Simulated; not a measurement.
# Ga4Ba, r2SCAN: a self-consistent calculation at fixed positions

Program: an electronic-structure code (development build), plane waves with its own PAW datasets. The cell is strained, with displaced atoms. It was generated, and needn't be a real material.

## Input

Lengths are in Å, energies in eV and positions fractional. Keys for the starting density, mixing and convergence are left out.

```yaml
crystal:
  lattice:
    - [0.017979, 4.523102, -0.175395]
    - [4.531509, 0.017979, 0.004999]
    - [2.268819, 2.478437, -5.37952]
  atoms:
    - { symbol: Ga, position: [0.749455, 0.245534, 0.49762] }
    - { symbol: Ga, position: [0.244266, 0.774352, 0.475272] }
    - { symbol: Ga, position: [0.386481, 0.369705, 0.281569] }
    - { symbol: Ga, position: [0.609229, 0.634251, 0.772497] }
    - { symbol: Ba, position: [0.97908, 0.020684, 0.993039] }
kpoints:
  mp_grid: { grid: [5, 4, 4], shift: [0.0, 0.5, 0.5] }
magnetization:
  spin_polarized: false
scf:
  occupations: { method: fermi_dirac }
  lower_state_search: "off"
hamiltonian:
  pseudopotentials: { kind: paw }
  xc: r2scan
basis:
  ecutwfc: 500
```

## Result

- Free energy: -21127.6209 eV per cell, -4225.5242 eV per atom (its zero depends on the PAW datasets)
- Energy extrapolated to zero smearing: -21127.5958 eV per cell
- Valence electrons: 62
- k-points at the start of the run: 40
- Spin: not polarised

Electrons near each atom are the smooth valence density's integral over a sphere (radii in Å: Ga 1.40, Ba 1.40). The spheres may overlap, only waves up to 11 Å⁻¹ are summed, and the values aren't ionic charges.

| Atom | Electrons |
|---|---|
| Ga 1 | 12.10 |
| Ga 2 | 12.13 |
| Ga 3 | 12.26 |
| Ga 4 | 12.07 |
| Ba 5 | 7.39 |

Long-wave Fourier components of the smooth valence density, as the integral over the cell of the density times exp(-iG·r), in electrons:

| h k l | d, Å | Re | Im |
|---|---|---|---|
| 0 0 1 | 5.282 | -16.4 | -1.50 |
| 1 0 1 | 4.272 | -9.46 | 2.87 |
| 0 1 0 | 4.168 | -6.99 | -0.66 |
| 0 1 1 | 4.160 | -10.0 | 2.29 |
| 1 0 0 | 4.038 | -10.5 | 0.49 |
| 1 1 1 | 3.211 | 3.43 | -3.80 |
| 1 -1 0 | 3.185 | 3.55 | -0.09 |
| 1 0 2 | 2.888 | 19.4 | -3.37 |
| 1 1 2 | 2.811 | 18.8 | 3.04 |
| 1 -1 1 | 2.799 | 17.1 | 4.13 |
| 0 1 -1 | 2.784 | 13.2 | 1.96 |
| 0 1 2 | 2.777 | 13.8 | -4.50 |
| 1 1 0 | 2.681 | 20.3 | -0.70 |
| 1 0 -1 | 2.677 | 14.7 | 2.20 |

This state isn't known to be the ground state.
